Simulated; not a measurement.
# In2Eu2, PBE: a self-consistent calculation at fixed positions

Program: an electronic-structure code (development build), plane waves with its own PAW datasets. The cell is a known structure type with other elements put in, at an estimated volume. It was generated, and needn't be a real material.

## Input

Lengths are in Å, energies in eV and positions fractional. Keys for the starting density, mixing and convergence are left out.

```yaml
crystal:
  lattice:
    - [4.07935132, 4.07935132, 0.0]
    - [4.07935132, -4.07935132, 0.0]
    - [0.0, 0.0, 4.07935132]
  atoms:
    - { symbol: In, position: [0.0, 0.0, 0.0] }
    - { symbol: In, position: [0.5, 0.5, 0.0] }
    - { symbol: Eu, position: [0.0, 0.5, 0.5], spin: 7.0 }
    - { symbol: Eu, position: [0.5, 0.0, 0.5], spin: 7.0 }
kpoints:
  mp_grid: { grid: [3, 3, 5], shift: [0.0, 0.0, 0.0] }
magnetization:
  spin_polarized: true
scf:
  occupations: { method: gaussian, width: 0.1241 }
hamiltonian:
  pseudopotentials: { kind: paw }
  xc: pbe
basis:
  ecutwfc: 420
```

## Result

- Free energy: -28730.4576 eV per cell, -7182.6144 eV per atom (its zero depends on the PAW datasets)
- Energy extrapolated to zero smearing: -28730.4422 eV per cell
- Valence electrons: 60
- k-points at the start of the run: 9
- Spin: collinear
- Total spin moment of the cell: about 14.6 μB

Electrons near each atom are the smooth valence density's integral over a sphere (radii in Å: In 1.40, Eu 1.40). The spheres may overlap, only waves up to 11 Å⁻¹ are summed, and the values aren't ionic charges. The spin moments are the program's own, from other spheres that don't overlap.

| Atom | Electrons | Spin moment, μB |
|---|---|---|
| In 1 | 11.39 | 0.08 |
| In 2 | 11.39 | 0.08 |
| Eu 3 | 14.75 | 6.93 |
| Eu 4 | 14.75 | 6.93 |

Long-wave Fourier components of the smooth valence density, as its integral over the cell times exp(-iG·r), in electrons:

| h k l | d, Å | Re | Im |
|---|---|---|---|
| 0 0 1 | 4.079 | -5.19 | 0.00 |
| 1 1 0 | 4.079 | -5.21 | 0.00 |
| 1 -1 0 | 4.079 | -5.21 | 0.00 |
| 0 2 0 | 2.885 | 33.2 | 0.00 |
| 1 1 1 | 2.885 | 33.2 | 0.00 |
| 1 1 -1 | 2.885 | 33.2 | 0.00 |
| 1 -1 1 | 2.885 | 33.2 | 0.00 |
| 1 -1 -1 | 2.885 | 33.2 | 0.00 |
| 2 0 0 | 2.885 | 33.2 | 0.00 |
| 0 2 1 | 2.355 | -3.71 | 0.00 |
| 0 2 -1 | 2.355 | -3.71 | 0.00 |
| 2 0 1 | 2.355 | -3.71 | 0.00 |
| 2 0 -1 | 2.355 | -3.71 | 0.00 |
| 0 0 2 | 2.040 | 22.3 | 0.00 |

This state isn't known to be the ground state.
